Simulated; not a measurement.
# Ru6Bi2Ag2, r2SCAN: a self-consistent calculation at fixed positions

Program: an electronic-structure code (development build), plane waves with its own PAW datasets. The cell is a known structure type with other elements put in, at an estimated volume. It was generated, and needn't be a real material.

## Input

Lengths are in Å, energies in eV and positions fractional. Keys for the starting density, mixing and convergence are left out.

```yaml
crystal:
  lattice:
    - [6.094697, 0.0, 0.0]
    - [-3.047349, 5.278164, 0.0]
    - [0.0, -3.518772, 5.804786]
  atoms:
    - { symbol: Ru, position: [0.5375, 0.479, 0.7815] }
    - { symbol: Ru, position: [0.3025, 0.84, 0.7815] }
    - { symbol: Ru, position: [0.9415, 0.244, 0.7815] }
    - { symbol: Ru, position: [0.4625, 0.521, 0.2185] }
    - { symbol: Ru, position: [0.6975, 0.16, 0.2185] }
    - { symbol: Ru, position: [0.0585, 0.756, 0.2185] }
    - { symbol: Bi, position: [0.3404, 0.6808, 0.0212] }
    - { symbol: Bi, position: [0.6596, 0.3192, 0.9788] }
    - { symbol: Ag, position: [0.1312, 0.2624, 0.3936] }
    - { symbol: Ag, position: [0.8688, 0.7376, 0.6064] }
kpoints:
  mp_grid: { grid: [4, 4, 3], shift: [0.0, 0.5, 0.0] }
magnetization:
  spin_polarized: false
scf:
  occupations: { method: fermi_dirac, width: 0.03 }
  lower_state_search: "off"
hamiltonian:
  pseudopotentials: { kind: paw }
  xc: r2scan
basis:
  ecutwfc: 500
```

## Result

- Free energy: -75347.3286 eV per cell, -7534.7329 eV per atom (its zero depends on the PAW datasets)
- Energy extrapolated to zero smearing: -75347.3031 eV per cell
- Valence electrons: 164
- k-points at the start of the run: 24
- Spin: not polarised

Electrons near each atom are the smooth valence density's integral over a sphere (radii in Å: Ru 1.40, Bi 1.40, Ag 1.40). The spheres may overlap, only waves up to 11 Å⁻¹ are summed, and the values aren't ionic charges.

| Atom | Electrons |
|---|---|
| Ru 1 | 15.53 |
| Ru 2 | 15.53 |
| Ru 3 | 15.53 |
| Ru 4 | 15.53 |
| Ru 5 | 15.53 |
| Ru 6 | 15.53 |
| Bi 7 | 14.49 |
| Bi 8 | 14.49 |
| Ag 9 | 18.25 |
| Ag 10 | 18.25 |

Long-wave Fourier components of the smooth valence density, as its integral over the cell times exp(-iG·r), in electrons:

| h k l | d, Å | Re | Im |
|---|---|---|---|
| 0 0 1 | 5.805 | 14.4 | 0.00 |
| 0 1 -1 | 5.051 | -0.10 | 0.00 |
| 1 0 0 | 5.051 | -0.10 | 0.00 |
| 1 -1 0 | 5.051 | -0.10 | 0.00 |
| 0 1 0 | 4.514 | -22.2 | 0.00 |
| 1 0 -1 | 4.514 | -22.2 | 0.00 |
| 1 -1 1 | 4.514 | -22.2 | 0.00 |
| 1 0 1 | 3.358 | -32.3 | 0.00 |
| 0 1 -2 | 3.358 | -32.3 | 0.00 |
| 1 -1 -1 | 3.358 | -32.3 | 0.00 |
| 1 -2 1 | 3.047 | 14.7 | 0.00 |
| 2 -1 0 | 3.047 | 14.7 | 0.00 |
| 1 1 -1 | 3.047 | 14.7 | 0.00 |
| 0 1 1 | 2.907 | -14.5 | 0.00 |

This state isn't known to be the ground state.
